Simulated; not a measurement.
# Co3W3Cd3, PBE: a self-consistent calculation at fixed positions

Program: an electronic-structure code (development build), plane waves with its own PAW datasets. The cell is a known structure type with other elements put in, at an estimated volume. It was generated, and needn't be a real material.

## Input

Lengths are in Å, energies in eV and positions fractional. Keys for the starting density, mixing and convergence are left out.

```yaml
crystal:
  lattice:
    - [3.444542, 5.966117, 0.0]
    - [-3.444542, 5.966117, 0.0]
    - [0.0, 0.0, 3.559754]
  atoms:
    - { symbol: Co, position: [0.59347, 0.40653, 0.0] }
    - { symbol: Co, position: [0.40653, 0.0, 0.0] }
    - { symbol: Co, position: [0.0, 0.59347, 0.0] }
    - { symbol: W, position: [0.0, 0.0, 0.0] }
    - { symbol: W, position: [0.6667, 0.6666, 0.5] }
    - { symbol: W, position: [0.3333, 0.3334, 0.5] }
    - { symbol: Cd, position: [0.25365, 0.74635, 0.5] }
    - { symbol: Cd, position: [0.74635, 0.0, 0.5] }
    - { symbol: Cd, position: [0.0, 0.25365, 0.5] }
kpoints:
  mp_grid: { grid: [3, 3, 5], shift: [0.0, 0.0, 0.0] }
magnetization:
  spin_polarized: false
scf:
  occupations: { method: fermi_dirac }
  lower_state_search: "off"
hamiltonian:
  pseudopotentials: { kind: paw }
  xc: pbe
basis:
  ecutwfc: 420
```

## Result

- Free energy: -71282.4862 eV per cell, -7920.2762 eV per atom (its zero depends on the PAW datasets)
- Energy extrapolated to zero smearing: -71282.2682 eV per cell
- Valence electrons: 153
- k-points at the start of the run: 12
- Spin: not polarised

Electrons near each atom are the smooth valence density's integral over a sphere (radii in Å: Co 1.39, W 1.40, Cd 1.40). The spheres may overlap, only waves up to 11 Å⁻¹ are summed, and the values aren't ionic charges.

| Atom | Electrons |
|---|---|
| Co 1 | 16.52 |
| Co 2 | 16.52 |
| Co 3 | 16.52 |
| W 4 | 12.80 |
| W 5 | 12.28 |
| W 6 | 12.28 |
| Cd 7 | 19.33 |
| Cd 8 | 19.33 |
| Cd 9 | 19.33 |

Long-wave Fourier components of the smooth valence density, as its integral over the cell times exp(-iG·r), in electrons:

| h k l | d, Å | Re | Im |
|---|---|---|---|
| 0 1 0 | 5.966 | 6.66 | 0.00 |
| 1 0 0 | 5.966 | 6.68 | 0.00 |
| 1 1 0 | 5.966 | 6.68 | 0.00 |
| 0 0 1 | 3.560 | -12.3 | 0.00 |
| 1 2 0 | 3.445 | -7.17 | 2.57 |
| 1 -1 0 | 3.445 | -7.17 | 2.57 |
| 2 1 0 | 3.445 | -7.17 | -2.57 |
| 0 1 1 | 3.057 | -6.51 | 0.00 |
| 0 1 -1 | 3.057 | -6.51 | 0.00 |
| 1 0 1 | 3.057 | -6.52 | 0.00 |
| 1 0 -1 | 3.057 | -6.52 | 0.00 |
| 1 1 1 | 3.057 | -6.52 | 0.00 |
| 1 1 -1 | 3.057 | -6.52 | 0.00 |
| 0 2 0 | 2.983 | 9.03 | 0.00 |

This state isn't known to be the ground state.
